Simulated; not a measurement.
# Cr2O6Sr2, r2SCAN: a self-consistent calculation at fixed positions

Program: an electronic-structure code (development build), plane waves with its own PAW datasets. The cell is a known structure type with other elements put in, at an estimated volume. It was generated, and needn't be a real material.

## Input

Lengths are in Å, energies in eV and positions fractional. Keys for the starting density, mixing and convergence are left out.

```yaml
crystal:
  lattice:
    - [3.89103001, 0.0, 0.0]
    - [0.0, 3.89103001, 0.0]
    - [0.0, 0.0, 7.78206003]
  atoms:
    - { symbol: Cr, position: [0.0, 0.0, 0.0], spin: 3.0 }
    - { symbol: Cr, position: [0.0, 0.0, 0.5], spin: -3.0 }
    - { symbol: O, position: [0.5, 0.0, 0.0] }
    - { symbol: O, position: [0.5, 0.0, 0.5] }
    - { symbol: O, position: [0.0, 0.5, 0.0] }
    - { symbol: O, position: [0.0, 0.5, 0.5] }
    - { symbol: O, position: [0.0, 0.0, 0.25] }
    - { symbol: O, position: [0.0, 0.0, 0.75] }
    - { symbol: Sr, position: [0.5, 0.5, 0.25] }
    - { symbol: Sr, position: [0.5, 0.5, 0.75] }
kpoints:
  mp_grid: { grid: [5, 5, 3], shift: [0.5, 0.5, 0.5] }
magnetization:
  spin_polarized: true
scf:
  occupations: { method: fermi_dirac, width: 0.0408 }
hamiltonian:
  pseudopotentials: { kind: paw }
  xc: r2scan
basis:
  ecutwfc: 500
```

## Result

- Free energy: -17298.0535 eV per cell, -1729.8054 eV per atom (its zero depends on the PAW datasets)
- Energy extrapolated to zero smearing: -17298.0331 eV per cell
- Valence electrons: 84
- k-points at the start of the run: 38 (the crystal's symmetry wasn't imposed)
- Spin: collinear
- Total spin moment of the cell: about 0.0 μB

Electrons near each atom are the smooth valence density's integral over a sphere (radii in Å: Cr 1.40, O 0.95, Sr 1.40). The spheres may overlap, only waves up to 11 Å⁻¹ are summed, and the values aren't ionic charges. The spin moments are the program's own, from other spheres that don't overlap.

| Atom | Electrons | Spin moment, μB |
|---|---|---|
| Cr 1 | 14.29 | 1.72 |
| Cr 2 | 14.29 | -1.72 |
| O 3 | 5.72 | -0.05 |
| O 4 | 5.72 | 0.05 |
| O 5 | 5.72 | -0.05 |
| O 6 | 5.72 | 0.05 |
| O 7 | 5.73 | 0.00 |
| O 8 | 5.73 | 0.00 |
| Sr 9 | 8.04 | 0.00 |
| Sr 10 | 8.04 | 0.00 |

Long-wave Fourier components of the smooth valence density, as its integral over the cell times exp(-iG·r), in electrons:

| h k l | d, Å | Re | Im |
|---|---|---|---|
| 0 0 2 | 3.891 | 19.3 | 0.00 |
| 0 1 0 | 3.891 | 19.4 | 0.00 |
| 1 0 0 | 3.891 | 19.4 | 0.00 |
| 0 1 2 | 2.751 | 17.0 | 0.00 |
| 0 1 -2 | 2.751 | 17.0 | 0.00 |
| 1 0 2 | 2.751 | 17.0 | 0.00 |
| 1 0 -2 | 2.751 | 17.0 | 0.00 |
| 1 1 0 | 2.751 | 17.1 | 0.00 |
| 1 -1 0 | 2.751 | 17.1 | 0.00 |
| 1 1 2 | 2.247 | -12.4 | 0.00 |
| 1 1 -2 | 2.247 | -12.4 | 0.00 |
| 1 -1 2 | 2.247 | -12.4 | 0.00 |
| 1 -1 -2 | 2.247 | -12.4 | 0.00 |
| 0 0 4 | 1.946 | 34.4 | 0.00 |

This state isn't known to be the ground state.
